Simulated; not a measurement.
# Al3Tb2Si2, PBE: a self-consistent calculation at fixed positions

Program: an electronic-structure code (development build), plane waves with its own PAW datasets. The cell is a known structure type with other elements put in, at an estimated volume. It was generated, and needn't be a real material.

## Input

Lengths are in Å, energies in eV and positions fractional. Keys for the starting density, mixing and convergence are left out.

```yaml
crystal:
  lattice:
    - [0.0, 4.111448, 0.0]
    - [5.152901, -2.055724, 0.0]
    - [1.220049, 0.0, -6.609864]
  atoms:
    - { symbol: Al, position: [0.0, 0.0, 0.0] }
    - { symbol: Tb, position: [0.61933, 0.23866, 0.67687] }
    - { symbol: Tb, position: [0.38067, 0.76134, 0.32313] }
    - { symbol: Al, position: [0.3051, 0.6102, 0.8669] }
    - { symbol: Al, position: [0.6949, 0.3898, 0.1331] }
    - { symbol: Si, position: [0.0943, 0.1886, 0.3613] }
    - { symbol: Si, position: [0.9057, 0.8114, 0.6387] }
kpoints:
  mp_grid: { grid: [5, 4, 3], shift: [0.5, 0.0, 0.0] }
magnetization:
  spin_polarized: false
scf:
  occupations: { method: gaussian, width: 0.0455 }
  lower_state_search: "off"
hamiltonian:
  pseudopotentials: { kind: paw }
  xc: pbe
basis:
  ecutwfc: 420
```

## Result

- Free energy: -22764.1913 eV per cell, -3252.0273 eV per atom (its zero depends on the PAW datasets)
- Energy extrapolated to zero smearing: -22764.1738 eV per cell
- Valence electrons: 55
- k-points at the start of the run: 31
- Spin: not polarised

Electrons near each atom are the smooth valence density's integral over a sphere (radii in Å: Al 1.40, Tb 1.40, Si 1.40). The spheres may overlap, only waves up to 11 Å⁻¹ are summed, and the values aren't ionic charges.

| Atom | Electrons |
|---|---|
| Al 1 | 1.99 |
| Tb 2 | 16.94 |
| Tb 3 | 16.94 |
| Al 4 | 2.03 |
| Al 5 | 2.03 |
| Si 6 | 3.42 |
| Si 7 | 3.42 |

Long-wave Fourier components of the smooth valence density, as its integral over the cell times exp(-iG·r), in electrons:

| h k l | d, Å | Re | Im |
|---|---|---|---|
| 0 0 1 | 6.610 | -13.9 | 0.00 |
| 0 1 0 | 5.067 | 3.25 | 0.00 |
| 0 1 1 | 4.428 | 19.7 | 0.00 |
| 1 0 0 | 3.810 | -16.5 | 0.00 |
| 1 -1 0 | 3.810 | -16.5 | 0.00 |
| 0 1 -1 | 3.709 | -22.3 | 0.00 |
| 1 0 1 | 3.403 | -8.64 | 0.00 |
| 1 -1 -1 | 3.403 | -8.64 | 0.00 |
| 0 0 2 | 3.305 | -15.0 | 0.00 |
| 1 0 -1 | 3.208 | 22.0 | 0.00 |
| 1 -1 1 | 3.208 | 22.0 | 0.00 |
| 0 1 2 | 3.031 | -17.7 | 0.00 |
| 1 1 0 | 2.610 | 13.1 | 0.00 |
| 1 -2 0 | 2.610 | 13.1 | 0.00 |

This state isn't known to be the ground state.
